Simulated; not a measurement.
# CdCN2, B3LYP: a self-consistent calculation at fixed positions

Program: an electronic-structure code (development build), plane waves with its own PAW datasets. The cell is strained, with displaced atoms. It was generated, and needn't be a real material.

## Input

Lengths are in Å, energies in eV and positions fractional. Keys for the starting density, mixing and convergence are left out.

```yaml
crystal:
  lattice:
    - [3.422751, 0.042611, 0.022368]
    - [-1.674474, 3.036376, 0.053328]
    - [0.006127, -1.936115, 5.037614]
  atoms:
    - { symbol: Cd, position: [0.994662, 0.986331, 0.001024] }
    - { symbol: C, position: [0.485831, 0.997717, 0.478987] }
    - { symbol: "N", position: [0.408375, 0.854145, 0.256676] }
    - { symbol: "N", position: [0.565177, 0.170816, 0.744334] }
kpoints:
  mp_grid: { grid: [4, 4, 2], shift: [0, 0, 0] }
magnetization:
  spin_polarized: false
scf:
  occupations: { method: fermi_dirac }
hamiltonian:
  pseudopotentials: { kind: paw }
  xc: b3lyp
basis:
  ecutwfc: 420
```

## Result

The hybrid ran on the mesh above. Its free energy and density were then corrected to a 6×6×4 mesh, by adding the change that a BLYP run showed between the two meshes.

- Free energy: -9290.4384 eV per cell, -2322.6096 eV per atom (its zero depends on the PAW datasets)
- Valence electrons: 34
- k-points at the start of the run: 20
- Spin: not polarised

Electrons near each atom are the smooth valence density's integral over a sphere (radii in Å: Cd 1.40, C 1.06, N 1.02). The spheres may overlap, only waves up to 11 Å⁻¹ are summed, and the values aren't ionic charges.

| Atom | Electrons |
|---|---|
| Cd 1 | 18.64 |
| C 2 | 5.22 |
| N 3 | 5.58 |
| N 4 | 5.12 |

Long-wave Fourier components of the smooth valence density, as the integral over the cell of the density times exp(-iG·r), in electrons:

| h k l | d, Å | Re | Im |
|---|---|---|---|
| 0 0 1 | 5.077 | 13.6 | -0.40 |
| 1 0 0 | 2.977 | 5.21 | -0.27 |
| 0 1 -1 | 2.972 | 5.33 | 1.96 |
| 1 -1 0 | 2.906 | 5.26 | -1.77 |
| 0 1 0 | 2.877 | 18.7 | 0.90 |
| 1 0 -1 | 2.776 | 18.0 | 0.67 |
| 1 -1 1 | 2.746 | 17.8 | 0.22 |
| 0 0 2 | 2.538 | 7.52 | 0.38 |
| 1 0 1 | 2.401 | 10.5 | 0.54 |
| 1 -1 -1 | 2.346 | 10.3 | -1.06 |
| 0 1 -2 | 2.337 | 9.91 | 0.82 |
| 0 1 1 | 2.203 | 13.1 | 0.18 |
| 1 0 -2 | 2.111 | 12.6 | 1.15 |
| 1 -1 2 | 2.111 | 12.6 | -0.61 |

This state isn't known to be the ground state.
